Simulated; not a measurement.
# N8Si4Al4, r2SCAN: a self-consistent calculation at fixed positions

Program: an electronic-structure code (development build), plane waves with its own PAW datasets. The cell is a known structure type with other elements put in, then strained and with its atoms displaced. It was generated, and needn't be a real material.

## Input

Lengths are in Å, energies in eV and positions fractional. Keys for the starting density, mixing and convergence are left out.

```yaml
crystal:
  lattice:
    - [5.302385, 0.026514, -0.201937]
    - [0.032542, 6.608645, -0.058018]
    - [-0.19095, -0.044699, 4.780836]
  atoms:
    - { symbol: "N", position: [0.051019, 0.087042, 0.346731] }
    - { symbol: "N", position: [0.962925, 0.912956, 0.843819] }
    - { symbol: "N", position: [0.486384, 0.60672, 0.872887] }
    - { symbol: "N", position: [0.582152, 0.40384, 0.303106] }
    - { symbol: "N", position: [0.074878, 0.684965, 0.42914] }
    - { symbol: "N", position: [0.902224, 0.332091, 0.905177] }
    - { symbol: "N", position: [0.391119, 0.143559, 0.927233] }
    - { symbol: "N", position: [0.582085, 0.854818, 0.43418] }
    - { symbol: Si, position: [0.06439, 0.1544, 0.014621] }
    - { symbol: Si, position: [0.955085, 0.880107, 0.503872] }
    - { symbol: Si, position: [0.443476, 0.632374, 0.514143] }
    - { symbol: Si, position: [0.564139, 0.392539, 0.968028] }
    - { symbol: Al, position: [0.090389, 0.626297, 0.990647] }
    - { symbol: Al, position: [0.908036, 0.403349, 0.482032] }
    - { symbol: Al, position: [0.403837, 0.126036, 0.484084] }
    - { symbol: Al, position: [0.577276, 0.881387, 0.004785] }
kpoints:
  mp_grid: { grid: [4, 3, 4], shift: [0.0, 0.0, 0.0] }
magnetization:
  spin_polarized: false
scf:
  occupations: { method: fermi_dirac, width: 0.0397 }
  lower_state_search: "off"
hamiltonian:
  pseudopotentials: { kind: paw }
  xc: r2scan
basis:
  ecutwfc: 500
```

## Result

- Free energy: -7801.1469 eV per cell, -487.5717 eV per atom (its zero depends on the PAW datasets)
- Energy extrapolated to zero smearing: -7801.1309 eV per cell
- Valence electrons: 68
- k-points at the start of the run: 26
- Spin: not polarised

Electrons near each atom are the smooth valence density's integral over a sphere (radii in Å: N 1.02, Si 1.40, Al 1.40). The spheres may overlap, only waves up to 11 Å⁻¹ are summed, and the values aren't ionic charges.

| Atom | Electrons |
|---|---|
| N 1 | 5.38 |
| N 2 | 5.24 |
| N 3 | 5.44 |
| N 4 | 5.29 |
| N 5 | 5.34 |
| N 6 | 5.33 |
| N 7 | 5.12 |
| N 8 | 5.16 |
| Si 9 | 6.24 |
| Si 10 | 6.68 |
| Si 11 | 4.89 |
| Si 12 | 6.22 |
| Al 13 | 2.25 |
| Al 14 | 2.59 |
| Al 15 | 2.46 |
| Al 16 | 2.51 |

Long-wave Fourier components of the smooth valence density, as its integral over the cell times exp(-iG·r), in electrons:

| h k l | d, Å | Re | Im |
|---|---|---|---|
| 0 1 0 | 6.608 | 1.30 | 0.56 |
| 1 0 0 | 5.290 | 0.70 | 0.94 |
| 0 0 1 | 4.770 | 1.05 | 0.05 |
| 1 1 0 | 4.147 | 7.98 | -3.38 |
| 1 -1 0 | 4.112 | 7.57 | -2.24 |
| 0 1 -1 | 3.900 | -0.27 | -9.49 |
| 0 1 1 | 3.836 | -3.02 | -9.13 |
| 1 0 -1 | 3.688 | -1.82 | -0.49 |
| 1 0 1 | 3.413 | -1.80 | 0.41 |
| 0 2 0 | 3.304 | -0.59 | 0.55 |
| 1 1 -1 | 3.248 | 1.33 | -2.57 |
| 1 -1 -1 | 3.193 | 3.43 | -1.56 |
| 1 -1 1 | 3.041 | -0.58 | -1.23 |
| 1 1 1 | 3.024 | 0.65 | -4.14 |

This state isn't known to be the ground state.
